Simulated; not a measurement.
# LiCoO2, r2SCAN +U: a self-consistent calculation at fixed positions

Program: an electronic-structure code (development build), plane waves with its own PAW datasets. The cell is strained, with displaced atoms. It was generated, and needn't be a real material.

## Input

Lengths are in Å, energies in eV and positions fractional. Keys for the starting density, mixing and convergence are left out.

```yaml
crystal:
  lattice:
    - [1.356393, 2.402684, -0.021918]
    - [-1.390995, 2.422661, 0.025359]
    - [-0.067115, -1.605143, 4.642916]
  atoms:
    - { symbol: Li, position: [0.48324, 0.546665, 0.493809] }
    - { symbol: Co, position: [0.00791, 0.036909, 0.017811] }
    - { symbol: O, position: [0.242871, 0.299968, 0.788769] }
    - { symbol: O, position: [0.764191, 0.743618, 0.218682] }
kpoints:
  mp_grid: { grid: [8, 7, 4], shift: [0.0, 0.5, 0.5] }
magnetization:
  spin_polarized: false
scf:
  occupations: { method: fermi_dirac }
  lower_state_search: "off"
hamiltonian:
  pseudopotentials: { kind: paw }
  xc: r2scan
  hubbard:
    projectors: all-electron-ortho-atomic
    sites: [{ species: Co, l: d, u_eff: 2.92 }]
basis:
  ecutwfc: 500
```

## Result

- Free energy: -6474.1044 eV per cell, -1618.5261 eV per atom (its zero depends on the PAW datasets)
- Energy extrapolated to zero smearing: -6474.1044 eV per cell
- Valence electrons: 32
- k-points at the start of the run: 112
- Spin: not polarised

Electrons near each atom are the smooth valence density's integral over a sphere (radii in Å: Li 1.40, Co 1.39, O 0.95). The spheres may overlap, only waves up to 11 Å⁻¹ are summed, and the values aren't ionic charges.

| Atom | Electrons |
|---|---|
| Li 1 | 3.63 |
| Co 2 | 18.31 |
| O 3 | 5.80 |
| O 4 | 5.88 |

Eigenvalues of the Hubbard occupation matrices (for one spin):

- Co 2 3d: 0.33 0.33 0.99 0.99 0.99

Long-wave Fourier components of the smooth valence density, as its integral over the cell times exp(-iG·r), in electrons:

| h k l | d, Å | Re | Im |
|---|---|---|---|
| 0 0 1 | 4.642 | 14.5 | -1.76 |
| 0 1 0 | 2.379 | 7.74 | -1.82 |
| 1 1 -1 | 2.377 | 8.34 | -1.37 |
| 1 0 0 | 2.327 | 9.64 | -0.71 |
| 0 0 2 | 2.321 | 5.48 | -1.95 |
| 1 1 0 | 2.280 | 4.72 | -2.13 |
| 1 0 -1 | 2.265 | 5.30 | 0.77 |
| 0 1 -1 | 2.249 | 4.92 | -0.99 |
| 0 1 1 | 2.006 | 16.1 | -4.51 |
| 1 1 -2 | 1.982 | 16.6 | -1.57 |
| 1 0 1 | 1.934 | 16.3 | -1.55 |
| 1 0 -2 | 1.832 | 4.72 | 1.42 |
| 1 1 1 | 1.825 | 5.08 | -2.86 |
| 0 1 -2 | 1.792 | 6.06 | 0.55 |

This state isn't known to be the ground state.
